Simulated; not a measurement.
# VF3Fe, a composed functional: a self-consistent calculation at fixed positions

Program: an electronic-structure code (development build), plane waves with its own PAW datasets. The cell is a known structure type with other elements put in, at an estimated volume. It was generated, and needn't be a real material.

## Input

Lengths are in Å, energies in eV and positions fractional. Keys for the starting density, mixing and convergence are left out.

```yaml
crystal:
  lattice:
    - [3.664449, 0.0, 0.0]
    - [0.0, 3.664449, 0.0]
    - [0.0, 0.0, 3.664449]
  atoms:
    - { symbol: V, position: [0.5, 0.5, 0.5], spin: 2.0 }
    - { symbol: F, position: [0.5, 0.5, 0.0] }
    - { symbol: F, position: [0.0, 0.5, 0.5] }
    - { symbol: F, position: [0.5, 0.0, 0.5] }
    - { symbol: Fe, position: [0.0, 0.0, 0.0], spin: -4.0 }
kpoints:
  mp_grid: { grid: [5, 5, 5], shift: [0, 0, 0] }
magnetization:
  spin_polarized: true
scf:
  occupations: { method: fermi_dirac }
hamiltonian:
  pseudopotentials: { kind: paw }
  xc: { preset: r2scan0, exx: 0.357 }
basis:
  ecutwfc: 500
```

## Result

- Free energy: -9826.3835 eV per cell, -1965.2767 eV per atom (its zero depends on the PAW datasets)
- Energy extrapolated to zero smearing: -9826.3830 eV per cell
- Valence electrons: 50
- k-points at the start of the run: 10
- Spin: collinear
- Total spin moment of the cell: about 0.0 μB

Electrons near each atom are the smooth valence density's integral over a sphere (radii in Å: V 1.40, F 0.96, Fe 1.40). The spheres may overlap, only waves up to 11 Å⁻¹ are summed, and the values aren't ionic charges. The spin moments are the program's own, from other spheres that don't overlap.

| Atom | Electrons | Spin moment, μB |
|---|---|---|
| V 1 | 14.56 | 2.04 |
| F 2 | 6.94 | 0.05 |
| F 3 | 6.94 | 0.05 |
| F 4 | 6.94 | 0.05 |
| Fe 5 | 14.97 | -2.83 |

Long-wave Fourier components of the smooth valence density, as its integral over the cell times exp(-iG·r), in electrons:

| h k l | d, Å | Re | Im |
|---|---|---|---|
| 0 0 1 | 3.664 | -2.90 | 0.00 |
| 0 1 0 | 3.664 | -2.90 | 0.00 |
| 1 0 0 | 3.664 | -2.90 | 0.00 |
| 0 1 1 | 2.591 | 13.2 | 0.00 |
| 0 1 -1 | 2.591 | 13.2 | 0.00 |
| 1 0 1 | 2.591 | 13.2 | 0.00 |
| 1 0 -1 | 2.591 | 13.2 | 0.00 |
| 1 1 0 | 2.591 | 13.2 | 0.00 |
| 1 -1 0 | 2.591 | 13.2 | 0.00 |
| 1 1 1 | 2.116 | 15.7 | 0.00 |
| 1 1 -1 | 2.116 | 15.7 | 0.00 |
| 1 -1 1 | 2.116 | 15.7 | 0.00 |
| 1 -1 -1 | 2.116 | 15.7 | 0.00 |
| 0 0 2 | 1.832 | 24.3 | 0.00 |

This state isn't known to be the ground state. A hybrid can settle in a wrong state on a partly filled d or f shell, so these values are doubtful.
